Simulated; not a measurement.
# Si2Al2Sr3, PBEsol: a self-consistent calculation at fixed positions

Program: an electronic-structure code (development build), plane waves with its own PAW datasets. The cell is disordered. It was generated, and needn't be a real material.

## Input

Lengths are in Å, energies in eV and positions fractional. Keys for the starting density, mixing and convergence are left out.

```yaml
crystal:
  lattice:
    - [6.398546, -0.778779, 0.226333]
    - [-0.696601, 6.343478, -0.308902]
    - [0.184856, -0.125931, 5.307332]
  atoms:
    - { symbol: Si, position: [0.077417, 0.641715, 0.803863] }
    - { symbol: Si, position: [0.836759, 0.631685, 0.437355] }
    - { symbol: Al, position: [0.136418, 0.018422, 0.055754] }
    - { symbol: Al, position: [0.099838, 0.416796, 0.206417] }
    - { symbol: Sr, position: [0.510095, 0.799127, 0.154064] }
    - { symbol: Sr, position: [0.410066, 0.36458, 0.663169] }
    - { symbol: Sr, position: [0.852384, 0.10432, 0.63149] }
kpoints:
  mp_grid: { grid: [3, 3, 4], shift: [0.5, 0.0, 0.0] }
magnetization:
  spin_polarized: false
scf:
  occupations: { method: fermi_dirac }
  lower_state_search: "off"
hamiltonian:
  pseudopotentials: { kind: paw }
  xc: pbesol
basis:
  ecutwfc: 420
```

## Result

- Free energy: -12767.8306 eV per cell, -1823.9758 eV per atom (its zero depends on the PAW datasets)
- Energy extrapolated to zero smearing: -12767.7552 eV per cell
- Valence electrons: 44
- k-points at the start of the run: 19
- Spin: not polarised

Electrons near each atom are the smooth valence density's integral over a sphere (radii in Å: Si 1.40, Al 1.40, Sr 1.40). The spheres may overlap, only waves up to 11 Å⁻¹ are summed, and the values aren't ionic charges.

| Atom | Electrons |
|---|---|
| Si 1 | 3.07 |
| Si 2 | 3.10 |
| Al 3 | 1.94 |
| Al 4 | 2.00 |
| Sr 5 | 8.05 |
| Sr 6 | 8.08 |
| Sr 7 | 8.08 |

Long-wave Fourier components of the smooth valence density, as its integral over the cell times exp(-iG·r), in electrons:

| h k l | d, Å | Re | Im |
|---|---|---|---|
| 1 0 0 | 6.267 | -2.48 | 0.87 |
| 0 1 0 | 6.207 | -0.26 | 0.04 |
| 0 0 1 | 5.288 | -4.08 | 4.71 |
| 1 -1 0 | 5.011 | 4.04 | 8.93 |
| 1 0 1 | 4.160 | -2.53 | -1.10 |
| 0 1 -1 | 4.152 | -8.41 | 8.59 |
| 1 1 0 | 3.984 | 1.84 | 2.56 |
| 1 0 -1 | 3.933 | -2.74 | -7.67 |
| 0 1 1 | 3.910 | 11.2 | 5.38 |
| 1 -1 1 | 3.822 | -1.76 | 5.31 |
| 1 -1 -1 | 3.477 | -6.00 | -3.10 |
| 1 1 -1 | 3.186 | 6.72 | -12.1 |
| 1 1 1 | 3.177 | -13.6 | 0.49 |
| 2 0 0 | 3.134 | 5.48 | 7.56 |

This state isn't known to be the ground state.
